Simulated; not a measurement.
# Rb2KF6V, PBE: a self-consistent calculation at fixed positions

Program: an electronic-structure code (development build), plane waves with its own PAW datasets. The cell matches entry 1534153 of the Crystallography Open Database, at 1.041 times its volume per atom.

## Input

Lengths are in Å, energies in eV and positions fractional. Keys for the starting density, mixing and convergence are left out.

```yaml
crystal:
  lattice:
    - [0.0, 4.487293, 4.487293]
    - [4.487293, 0.0, 4.487293]
    - [4.487293, 4.487293, 0.0]
  atoms:
    - { symbol: Rb, position: [0.25, 0.25, 0.25] }
    - { symbol: Rb, position: [0.75, 0.75, 0.75] }
    - { symbol: K, position: [0.5, 0.5, 0.5] }
    - { symbol: F, position: [0.78, 0.22, 0.22] }
    - { symbol: F, position: [0.22, 0.78, 0.22] }
    - { symbol: F, position: [0.22, 0.78, 0.78] }
    - { symbol: F, position: [0.78, 0.22, 0.78] }
    - { symbol: F, position: [0.22, 0.22, 0.78] }
    - { symbol: F, position: [0.78, 0.78, 0.22] }
    - { symbol: V, position: [0.0, 0.0, 0.0] }
kpoints:
  mp_grid: { grid: [4, 4, 4], shift: [0.0, 0.0, 0.0] }
magnetization:
  spin_polarized: false
scf:
  occupations: { method: fermi_dirac }
  lower_state_search: "off"
hamiltonian:
  pseudopotentials: { kind: paw }
  xc: pbe
basis:
  ecutwfc: 420
```

## Result

- Free energy: -15846.4365 eV per cell, -1584.6437 eV per atom (its zero depends on the PAW datasets)
- Energy extrapolated to zero smearing: -15846.2474 eV per cell
- Valence electrons: 82
- k-points at the start of the run: 8
- Spin: not polarised

Electrons near each atom are the smooth valence density's integral over a sphere (radii in Å: Rb 1.40, K 1.40, F 0.96, V 1.40). The spheres may overlap, only waves up to 11 Å⁻¹ are summed, and the values aren't ionic charges.

| Atom | Electrons |
|---|---|
| Rb 1 | 7.44 |
| Rb 2 | 7.44 |
| K 3 | 7.94 |
| F 4 | 6.70 |
| F 5 | 6.70 |
| F 6 | 6.70 |
| F 7 | 6.70 |
| F 8 | 6.70 |
| F 9 | 6.70 |
| V 10 | 12.73 |

Long-wave Fourier components of the smooth valence density, as its integral over the cell times exp(-iG·r), in electrons:

| h k l | d, Å | Re | Im |
|---|---|---|---|
| 0 0 1 | 5.181 | 11.0 | 0.00 |
| 0 1 0 | 5.181 | 11.0 | 0.00 |
| 1 0 0 | 5.181 | 11.0 | 0.00 |
| 1 1 1 | 5.181 | 11.0 | 0.00 |
| 0 1 1 | 4.487 | 18.4 | 0.00 |
| 1 0 1 | 4.487 | 18.4 | 0.00 |
| 1 1 0 | 4.487 | 18.4 | 0.00 |
| 1 2 1 | 3.173 | 13.0 | 0.00 |
| 2 1 1 | 3.173 | 13.0 | 0.00 |
| 0 1 -1 | 3.173 | 13.0 | 0.00 |
| 1 0 -1 | 3.173 | 13.0 | 0.00 |
| 1 1 2 | 3.173 | 13.0 | 0.00 |
| 1 -1 0 | 3.173 | 13.0 | 0.00 |
| 0 1 2 | 2.706 | 1.35 | 0.00 |

This state isn't known to be the ground state.
